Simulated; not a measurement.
# S2LiTi, BLYP with spin-orbit coupling: a self-consistent calculation at fixed positions

Program: an electronic-structure code (development build), plane waves with its own PAW datasets. The cell is a known structure type with other elements put in, then strained and with its atoms displaced. It was generated, and needn't be a real material.

## Input

Lengths are in Å, energies in eV and positions fractional. Keys for the starting density, mixing and convergence are left out.

```yaml
crystal:
  lattice:
    - [3.405115, 0.032943, 0.022394]
    - [-1.674028, 2.897396, -0.012204]
    - [0.040664, -0.002111, 6.239709]
  atoms:
    - { symbol: S, position: [0.393087, 0.682962, 0.243341] }
    - { symbol: S, position: [0.692123, 0.309405, 0.796318] }
    - { symbol: Li, position: [0.048387, 0.029946, 0.476773] }
    - { symbol: Ti, position: [0.977518, 0.024931, 0.98737], spin: 1, spin_axis: [0.00652, -0.00034, 0.99998] }
kpoints:
  mp_grid: { grid: [6, 6, 3], shift: [0.0, 0.5, 0.5] }
magnetization:
  noncollinear: true
  spin_orbit: true
scf:
  occupations: { method: fermi_dirac }
hamiltonian:
  pseudopotentials: { kind: paw_fr }
  xc: blyp
basis:
  ecutwfc: 420
```

## Result

- Free energy: -4528.9712 eV per cell, -1132.2428 eV per atom (its zero depends on the PAW datasets)
- Energy extrapolated to zero smearing: -4528.9246 eV per cell
- Valence electrons: 27
- k-points at the start of the run: 108
- Spin: spinor wavefunctions, with every site's spin moment under 0.01 μB

Electrons near each atom are the smooth valence density's integral over a sphere (radii in Å: S 1.32, Li 1.40, Ti 1.40). The spheres may overlap, only waves up to 11 Å⁻¹ are summed, and the values aren't ionic charges.

| Atom | Electrons |
|---|---|
| S 1 | 5.52 |
| S 2 | 5.74 |
| Li 3 | 2.83 |
| Ti 4 | 11.48 |

Long-wave Fourier components of the smooth valence density, as its integral over the cell times exp(-iG·r), in electrons:

| h k l | d, Å | Re | Im |
|---|---|---|---|
| 0 0 1 | 6.239 | 9.54 | 0.20 |
| 0 0 2 | 3.120 | 3.93 | 3.15 |
| 1 0 0 | 2.965 | 5.93 | 1.33 |
| 1 -1 0 | 2.915 | 6.12 | 2.71 |
| 0 1 0 | 2.913 | 6.90 | -1.52 |
| 1 0 1 | 2.689 | 1.18 | 3.30 |
| 1 0 -1 | 2.667 | 8.05 | 0.78 |
| 1 -1 1 | 2.653 | 7.31 | 1.07 |
| 0 1 -1 | 2.641 | 0.71 | -1.61 |
| 0 1 1 | 2.639 | 8.37 | -0.81 |
| 1 -1 -1 | 2.629 | 0.91 | 2.58 |
| 1 0 2 | 2.161 | 7.15 | 1.27 |
| 1 -1 2 | 2.142 | 7.74 | 1.66 |
| 1 0 -2 | 2.137 | 8.36 | -1.04 |

This state isn't known to be the ground state.
